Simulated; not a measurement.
# Si2Co2Dy, r2SCAN: a self-consistent calculation at fixed positions

Program: an electronic-structure code (development build), plane waves with its own PAW datasets. The cell is a known structure type with other elements put in, at an estimated volume. It was generated, and needn't be a real material.

## Input

Lengths are in Å, energies in eV and positions fractional. Keys for the starting density, mixing and convergence are left out.

```yaml
crystal:
  lattice:
    - [0.0, 4.06655577, 0.0]
    - [4.06655577, 0.0, 0.0]
    - [2.03327839, 2.03327839, -4.76443554]
  atoms:
    - { symbol: Si, position: [0.366, 0.366, 0.268] }
    - { symbol: Si, position: [0.634, 0.634, 0.732] }
    - { symbol: Co, position: [0.75, 0.25, 0.5] }
    - { symbol: Co, position: [0.25, 0.75, 0.5] }
    - { symbol: Dy, position: [0.0, 0.0, 0.0] }
kpoints:
  mp_grid: { grid: [5, 5, 4], shift: [0.5, 0.5, 0.0] }
magnetization:
  spin_polarized: false
scf:
  occupations: { method: fermi_dirac }
  lower_state_search: standard
hamiltonian:
  pseudopotentials: { kind: paw }
  xc: r2scan
basis:
  ecutwfc: 500
```

## Result

- Free energy: -22157.9358 eV per cell, -4431.5872 eV per atom (its zero depends on the PAW datasets)
- Energy extrapolated to zero smearing: -22157.7543 eV per cell
- Valence electrons: 62
- k-points at the start of the run: 51 (the crystal's symmetry wasn't imposed)
- Spin: not polarised

Electrons near each atom are the smooth valence density's integral over a sphere (radii in Å: Si 1.40, Co 1.39, Dy 1.40). The spheres may overlap, only waves up to 11 Å⁻¹ are summed, and the values aren't ionic charges.

| Atom | Electrons |
|---|---|
| Si 1 | 3.68 |
| Si 2 | 3.68 |
| Co 3 | 16.94 |
| Co 4 | 16.94 |
| Dy 5 | 17.78 |

Long-wave Fourier components of the smooth valence density, as its integral over the cell times exp(-iG·r), in electrons:

| h k l | d, Å | Re | Im |
|---|---|---|---|
| 0 0 1 | 4.764 | -14.4 | 0.00 |
| 0 1 1 | 3.740 | 12.1 | 0.00 |
| 1 0 1 | 3.740 | 12.1 | 0.00 |
| 0 1 0 | 3.740 | 12.1 | 0.00 |
| 1 0 0 | 3.740 | 12.1 | 0.00 |
| 1 -1 0 | 2.876 | -10.7 | 0.00 |
| 1 1 1 | 2.876 | -10.7 | 0.00 |
| 0 1 2 | 2.503 | 11.8 | 0.00 |
| 1 0 2 | 2.503 | 11.8 | 0.00 |
| 0 1 -1 | 2.503 | 11.8 | 0.00 |
| 1 0 -1 | 2.503 | 11.8 | 0.00 |
| 1 1 2 | 2.462 | 33.0 | 0.00 |
| 1 -1 1 | 2.462 | 33.0 | 0.00 |
| 1 -1 -1 | 2.462 | 33.0 | 0.00 |

This state isn't known to be the ground state.
